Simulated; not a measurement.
# Ba2Ti2O6, PBE +U: a self-consistent calculation at fixed positions

Program: an electronic-structure code (development build), plane waves with its own PAW datasets. The cell matches entry 9015616 of the Crystallography Open Database, at 1.021 times its volume per atom.

## Input

Lengths are in Å, energies in eV and positions fractional. Keys for the starting density, mixing and convergence are left out.

```yaml
crystal:
  lattice:
    - [4.04236194, 4.03129558, 0.0]
    - [0.02209244, 4.04231159, 4.03128551]
    - [4.04236194, 0.01101601, 4.03128551]
  atoms:
    - { symbol: Ba, position: [0.0, 0.0, 0.0], spin: 0.0 }
    - { symbol: Ba, position: [0.5, 0.5, 0.5], spin: 0.0 }
    - { symbol: Ti, position: [0.24235, 0.24235, 0.24235], spin: 1.0 }
    - { symbol: Ti, position: [0.74235, 0.74235, 0.74235], spin: -1.0 }
    - { symbol: O, position: [0.49965, 0.00915, 0.00915], spin: 0.0 }
    - { symbol: O, position: [0.99965, 0.50915, 0.50915], spin: 0.0 }
    - { symbol: O, position: [0.00915, 0.49965, 0.00915], spin: 0.0 }
    - { symbol: O, position: [0.50915, 0.99965, 0.50915], spin: 0.0 }
    - { symbol: O, position: [0.00915, 0.00915, 0.49965], spin: 0.0 }
    - { symbol: O, position: [0.50915, 0.50915, 0.99965], spin: 0.0 }
kpoints:
  mp_grid: { grid: [4, 4, 4], shift: [0.5, 0.5, 0.5] }
magnetization:
  spin_polarized: true
scf:
  occupations: { method: cold, width: 0.1259 }
hamiltonian:
  pseudopotentials: { kind: paw }
  xc: pbe
  hubbard:
    projectors: all-electron-ortho-atomic
    sites: [{ species: Ti, l: d, u_eff: 6.84 }]
total_charge: -2
basis:
  ecutwfc: 420
```

## Result

- Free energy: -20282.6133 eV per cell, -2028.2613 eV per atom (its zero depends on the PAW datasets)
- Energy extrapolated to zero smearing: -20282.6133 eV per cell
- Valence electrons: 82
- k-points at the start of the run: 32 (the crystal's symmetry wasn't imposed)
- Spin: collinear
- Total spin moment of the cell: about 0.0 μB

Electrons near each atom are the smooth valence density's integral over a sphere (radii in Å: Ba 1.40, Ti 1.40, O 0.95). The spheres may overlap, only waves up to 11 Å⁻¹ are summed, and the values aren't ionic charges. The spin moments are the program's own, from other spheres that don't overlap.

| Atom | Electrons | Spin moment, μB |
|---|---|---|
| Ba 1 | 7.55 | 0.00 |
| Ba 2 | 7.55 | 0.00 |
| Ti 3 | 12.04 | 0.66 |
| Ti 4 | 12.04 | -0.66 |
| O 5 | 5.82 | 0.00 |
| O 6 | 5.82 | 0.00 |
| O 7 | 5.82 | -0.01 |
| O 8 | 5.82 | -0.01 |
| O 9 | 5.82 | 0.01 |
| O 10 | 5.82 | 0.01 |

Long-wave Fourier components of the smooth valence density, as its integral over the cell times exp(-iG·r), in electrons:

| h k l | d, Å | Re | Im |
|---|---|---|---|
| 1 0 1 | 4.031 | -17.3 | -1.73 |
| 0 1 1 | 4.031 | -17.3 | -1.73 |
| 1 1 0 | 4.031 | -17.3 | -1.73 |
| 1 1 2 | 2.854 | 11.1 | 4.73 |
| 2 1 1 | 2.854 | 11.1 | 4.73 |
| 1 2 1 | 2.854 | 11.1 | 4.73 |
| 1 -1 0 | 2.847 | 11.4 | 0.00 |
| 0 1 -1 | 2.847 | 11.3 | 0.00 |
| 1 0 -1 | 2.847 | 11.4 | 0.00 |
| 2 1 2 | 2.435 | 0.02 | -0.03 |
| 2 2 1 | 2.435 | -0.02 | 0.04 |
| 2 0 1 | 2.430 | -0.03 | 0.11 |
| 1 0 2 | 2.430 | -0.02 | 0.03 |
| 0 2 1 | 2.430 | -0.01 | 0.08 |

This state isn't known to be the ground state.
